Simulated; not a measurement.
# EuPd3B, a composed functional: a self-consistent calculation at fixed positions

Program: an electronic-structure code (development build), plane waves with its own PAW datasets. The cell is strained, with displaced atoms. It was generated, and needn't be a real material.

## Input

Lengths are in Å, energies in eV and positions fractional. Keys for the starting density, mixing and convergence are left out.

```yaml
crystal:
  lattice:
    - [4.129873, -0.008331, -0.00817]
    - [-0.008331, 4.122171, -0.014831]
    - [-0.00817, -0.014831, 4.099492]
  atoms:
    - { symbol: Eu, position: [0.991565, 0.997684, 0.994692], spin: 7.0 }
    - { symbol: Pd, position: [0.99454, 0.487212, 0.504269], spin: 1.0 }
    - { symbol: Pd, position: [0.504818, 0.0105, 0.507516], spin: 1.0 }
    - { symbol: Pd, position: [0.508685, 0.497583, 0.993963], spin: 1.0 }
    - { symbol: B, position: [0.498448, 0.491384, 0.501874] }
kpoints:
  mp_grid: { grid: [3, 3, 3], shift: [0, 0, 0] }
magnetization:
  spin_polarized: true
scf:
  occupations: { method: fermi_dirac }
hamiltonian:
  pseudopotentials: { kind: paw }
  xc:
    exchange: hjs_pbesol
    correlation: pbesol
    exx: { coeff: 0.259, omega: 0.274 }
basis:
  ecutwfc: 420
```

## Result

The hybrid ran on the mesh above. Its free energy and density were then corrected to a 4×5×5 mesh, by adding the change that a PBEsol run showed between the two meshes.

- Free energy: -29633.9152 eV per cell, -5926.7830 eV per atom (its zero depends on the PAW datasets)
- Valence electrons: 74
- k-points at the start of the run: 14
- Spin: collinear
- Total spin moment of the cell: about 7.0 μB

Electrons near each atom are the smooth valence density's integral over a sphere (radii in Å: Eu 1.40, Pd 1.40, B 1.15). The spheres may overlap, only waves up to 11 Å⁻¹ are summed, and the values aren't ionic charges. The spin moments are the program's own, from other spheres that don't overlap.

| Atom | Electrons | Spin moment, μB |
|---|---|---|
| Eu 1 | 15.12 | 6.81 |
| Pd 2 | 17.75 | -0.01 |
| Pd 3 | 17.77 | -0.01 |
| Pd 4 | 17.77 | 0.00 |
| B 5 | 3.50 | 0.00 |

Long-wave Fourier components of the smooth valence density, as its integral over the cell times exp(-iG·r), in electrons:

| h k l | d, Å | Re | Im |
|---|---|---|---|
| 1 0 0 | 4.130 | -3.81 | 2.33 |
| 0 1 0 | 4.122 | -3.80 | -2.23 |
| 0 0 1 | 4.099 | -3.80 | 2.02 |
| 1 -1 0 | 2.923 | -0.60 | -0.38 |
| 0 1 -1 | 2.917 | -0.65 | 1.62 |
| 1 0 -1 | 2.915 | -0.52 | 0.77 |
| 1 1 0 | 2.912 | -0.50 | 0.08 |
| 1 0 1 | 2.904 | -0.66 | 0.04 |
| 0 1 1 | 2.896 | -0.53 | 1.81 |
| 1 -1 1 | 2.383 | 34.8 | -0.46 |
| 1 1 -1 | 2.383 | 34.7 | 0.32 |
| 1 -1 -1 | 2.378 | 34.7 | -0.33 |
| 1 1 1 | 2.365 | 34.4 | 0.19 |
| 2 0 0 | 2.065 | 30.0 | -0.10 |

This state isn't known to be the ground state.
